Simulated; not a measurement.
# Ge4Gd4Ti4, PBE: a self-consistent calculation at fixed positions

Program: an electronic-structure code (development build), plane waves with its own PAW datasets. The cell matches entry 1532304 of the Crystallography Open Database, at 1.031 times its volume per atom.

## Input

Lengths are in Å, energies in eV and positions fractional. Keys for the starting density, mixing and convergence are left out.

```yaml
crystal:
  lattice:
    - [0.0, 0.0, 15.61017291]
    - [-4.12229809, 4.12229809, 0.0]
    - [2.06114904, 2.06114904, -7.80508646]
  atoms:
    - { symbol: Ge, position: [0.122, 0.0, 0.0] }
    - { symbol: Ge, position: [0.622, 0.5, 0.0] }
    - { symbol: Ge, position: [0.378, 0.5, 0.0] }
    - { symbol: Ge, position: [0.878, 0.0, 0.0] }
    - { symbol: Gd, position: [0.327, 0.0, 0.0], spin: 7.0 }
    - { symbol: Gd, position: [0.827, 0.5, 0.0], spin: 7.0 }
    - { symbol: Gd, position: [0.173, 0.5, 0.0], spin: 7.0 }
    - { symbol: Gd, position: [0.673, 0.0, 0.0], spin: 7.0 }
    - { symbol: Ti, position: [0.25, 0.25, 0.5], spin: 1.0 }
    - { symbol: Ti, position: [0.75, 0.75, 0.5], spin: 1.0 }
    - { symbol: Ti, position: [0.25, 0.75, 0.5], spin: 1.0 }
    - { symbol: Ti, position: [0.75, 0.25, 0.5], spin: 1.0 }
kpoints:
  mp_grid: { grid: [4, 3, 6], shift: [0.0, 0.5, 0.0] }
magnetization:
  spin_polarized: true
scf:
  occupations: { method: fermi_dirac, width: 0.0319 }
hamiltonian:
  pseudopotentials: { kind: paw }
  xc: pbe
basis:
  ecutwfc: 420
```

## Result

- Free energy: -64515.6769 eV per cell, -5376.3064 eV per atom (its zero depends on the PAW datasets)
- Energy extrapolated to zero smearing: -64515.6661 eV per cell
- Valence electrons: 176
- k-points at the start of the run: 28
- Spin: collinear
- Total spin moment of the cell: about 35.2 μB

Electrons near each atom are the smooth valence density's integral over a sphere (radii in Å: Ge 1.40, Gd 1.40, Ti 1.40). The spheres may overlap, only waves up to 11 Å⁻¹ are summed, and the values aren't ionic charges. The spin moments are the program's own, from other spheres that don't overlap.

| Atom | Electrons | Spin moment, μB |
|---|---|---|
| Ge 1 | 13.13 | -0.06 |
| Ge 2 | 13.13 | -0.06 |
| Ge 3 | 13.13 | -0.06 |
| Ge 4 | 13.13 | -0.06 |
| Gd 5 | 15.74 | 7.22 |
| Gd 6 | 15.74 | 7.22 |
| Gd 7 | 15.74 | 7.22 |
| Gd 8 | 15.74 | 7.22 |
| Ti 9 | 10.78 | 0.85 |
| Ti 10 | 10.78 | 0.85 |
| Ti 11 | 10.78 | 0.85 |
| Ti 12 | 10.78 | 0.85 |

Long-wave Fourier components of the smooth valence density, as its integral over the cell times exp(-iG·r), in electrons:

| h k l | d, Å | Re | Im |
|---|---|---|---|
| 2 0 -1 | 7.805 | 9.07 | 0.00 |
| 1 -1 0 | 3.986 | 8.34 | 0.00 |
| 1 1 0 | 3.986 | 8.34 | 0.00 |
| 1 -1 -1 | 3.986 | 8.34 | 0.00 |
| 1 1 -1 | 3.986 | 8.34 | 0.00 |
| 4 0 -2 | 3.902 | -27.6 | 0.00 |
| 3 -1 -1 | 3.231 | 16.7 | 0.00 |
| 3 1 -1 | 3.231 | 16.7 | 0.00 |
| 3 -1 -2 | 3.231 | 16.7 | 0.00 |
| 3 1 -2 | 3.231 | 16.7 | 0.00 |
| 0 2 0 | 2.915 | 50.4 | 0.00 |
| 0 0 1 | 2.915 | 50.4 | 0.00 |
| 2 -2 -1 | 2.731 | -47.0 | 0.00 |
| 2 2 -1 | 2.731 | -47.0 | 0.00 |

This state isn't known to be the ground state.
